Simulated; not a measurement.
# AuAgCs2Cl6, RPBE: a self-consistent calculation at fixed positions

Program: an electronic-structure code (development build), plane waves with its own PAW datasets. The cell is a known structure type with other elements put in, at an estimated volume. It was generated, and needn't be a real material.

## Input

Lengths are in Å, energies in eV and positions fractional. Keys for the starting density, mixing and convergence are left out.

```yaml
crystal:
  lattice:
    - [0.0, 5.402573, 5.402573]
    - [5.402573, 0.0, 5.402573]
    - [5.402573, 5.402573, 0.0]
  atoms:
    - { symbol: Au, position: [0.0, 0.0, 0.0] }
    - { symbol: Ag, position: [0.5, 0.5, 0.5] }
    - { symbol: Cs, position: [0.75, 0.75, 0.75] }
    - { symbol: Cs, position: [0.25, 0.25, 0.25] }
    - { symbol: Cl, position: [0.7522, 0.7522, 0.2478] }
    - { symbol: Cl, position: [0.2478, 0.2478, 0.7522] }
    - { symbol: Cl, position: [0.2478, 0.7522, 0.7522] }
    - { symbol: Cl, position: [0.7522, 0.2478, 0.2478] }
    - { symbol: Cl, position: [0.7522, 0.2478, 0.7522] }
    - { symbol: Cl, position: [0.2478, 0.7522, 0.2478] }
kpoints:
  mp_grid: { grid: [3, 3, 3], shift: [0.0, 0.0, 0.0] }
magnetization:
  spin_polarized: false
scf:
  occupations: { method: fermi_dirac }
  lower_state_search: "off"
hamiltonian:
  pseudopotentials: { kind: paw }
  xc: rpbe
basis:
  ecutwfc: 420
```

## Result

- Free energy: -38632.6165 eV per cell, -3863.2617 eV per atom (its zero depends on the PAW datasets)
- Energy extrapolated to zero smearing: -38632.5436 eV per cell
- Valence electrons: 98
- k-points at the start of the run: 4
- Spin: not polarised

Electrons near each atom are the smooth valence density's integral over a sphere (radii in Å: Au 1.40, Ag 1.40, Cs 1.40, Cl 1.28). The spheres may overlap, only waves up to 11 Å⁻¹ are summed, and the values aren't ionic charges.

| Atom | Electrons |
|---|---|
| Au 1 | 17.49 |
| Ag 2 | 17.76 |
| Cs 3 | 6.70 |
| Cs 4 | 6.70 |
| Cl 5 | 6.15 |
| Cl 6 | 6.15 |
| Cl 7 | 6.15 |
| Cl 8 | 6.15 |
| Cl 9 | 6.15 |
| Cl 10 | 6.15 |

Long-wave Fourier components of the smooth valence density, as the integral over the cell of the density times exp(-iG·r), in electrons:

| h k l | d, Å | Re | Im |
|---|---|---|---|
| 0 0 1 | 6.238 | 0.21 | 0.00 |
| 0 1 0 | 6.238 | 0.21 | 0.00 |
| 1 0 0 | 6.238 | 0.21 | 0.00 |
| 1 1 1 | 6.238 | 0.21 | 0.00 |
| 0 1 1 | 5.403 | 31.6 | 0.00 |
| 1 0 1 | 5.403 | 31.6 | 0.00 |
| 1 1 0 | 5.403 | 31.6 | 0.00 |
| 1 2 1 | 3.820 | 27.8 | 0.00 |
| 2 1 1 | 3.820 | 27.8 | 0.00 |
| 0 1 -1 | 3.820 | 27.8 | 0.00 |
| 1 0 -1 | 3.820 | 27.8 | 0.00 |
| 1 1 2 | 3.820 | 27.8 | 0.00 |
| 1 -1 0 | 3.820 | 27.8 | 0.00 |
| 0 1 2 | 3.258 | -0.97 | 0.00 |

This state isn't known to be the ground state.
